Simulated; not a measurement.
# Li4Pt2, a composed functional: a self-consistent calculation at fixed positions

Program: an electronic-structure code (development build), plane waves with its own PAW datasets. The cell is a known structure type with other elements put in, at an estimated volume, with no exact symmetry. It was generated, and needn't be a real material.

## Input

Lengths are in Å, energies in eV and positions fractional. Keys for the starting density, mixing and convergence are left out.

```yaml
crystal:
  lattice:
    - [4.27018826, 0.05917263, 0.05067542]
    - [-2.05181468, 3.8144933, 2.81087962]
    - [2.11588351, -3.69321639, 2.69540727]
  atoms:
    - { symbol: Li, position: [0.34623, 0.07197, 0.402018] }
    - { symbol: Li, position: [0.337692, 0.579963, 0.907795] }
    - { symbol: Li, position: [0.630606, 0.441832, 0.086197] }
    - { symbol: Li, position: [0.631133, 0.890585, 0.604416] }
    - { symbol: Pt, position: [0.031508, 0.009911, 0.975737] }
    - { symbol: Pt, position: [0.963312, 0.479618, 0.492968] }
kpoints:
  mp_grid: { grid: [5, 4, 4], shift: [0.5, 0.0, 0.0] }
magnetization:
  spin_polarized: false
scf:
  occupations: { method: cold, width: 0.2395 }
  lower_state_search: "off"
hamiltonian:
  pseudopotentials: { kind: paw }
  xc: { exchange: slater, correlation: pbe }
basis:
  ecutwfc: 420
```

## Result

- Free energy: -25105.1060 eV per cell, -4184.1843 eV per atom (its zero depends on the PAW datasets)
- Energy extrapolated to zero smearing: -25105.1183 eV per cell
- Valence electrons: 48
- k-points at the start of the run: 42
- Spin: not polarised

Electrons near each atom are the smooth valence density's integral over a sphere (radii in Å: Li 1.40, Pt 1.40). The spheres may overlap, only waves up to 11 Å⁻¹ are summed, and the values aren't ionic charges.

| Atom | Electrons |
|---|---|
| Li 1 | 2.81 |
| Li 2 | 2.85 |
| Li 3 | 2.83 |
| Li 4 | 2.87 |
| Pt 5 | 16.85 |
| Pt 6 | 16.84 |

Long-wave Fourier components of the smooth valence density, as its integral over the cell times exp(-iG·r), in electrons:

| h k l | d, Å | Re | Im |
|---|---|---|---|
| 0 1 0 | 4.543 | -0.22 | -1.99 |
| 0 0 1 | 4.359 | 0.04 | 1.70 |
| 0 1 -1 | 3.780 | 21.9 | -1.71 |
| 1 0 0 | 3.760 | 20.2 | -0.04 |
| 1 -1 1 | 3.675 | 21.9 | 1.96 |
| 1 0 1 | 3.410 | 0.25 | -3.89 |
| 1 -1 0 | 3.336 | 0.37 | -2.72 |
| 0 1 1 | 2.751 | 12.5 | 2.42 |
| 1 1 0 | 2.595 | 0.10 | -6.14 |
| 1 -2 1 | 2.508 | -0.69 | 1.67 |
| 1 0 -1 | 2.494 | -0.28 | -4.61 |
| 1 -1 2 | 2.473 | 0.53 | -1.01 |
| 0 2 -1 | 2.330 | 0.96 | -3.78 |
| 0 2 0 | 2.272 | 18.5 | 1.03 |

This state isn't known to be the ground state.
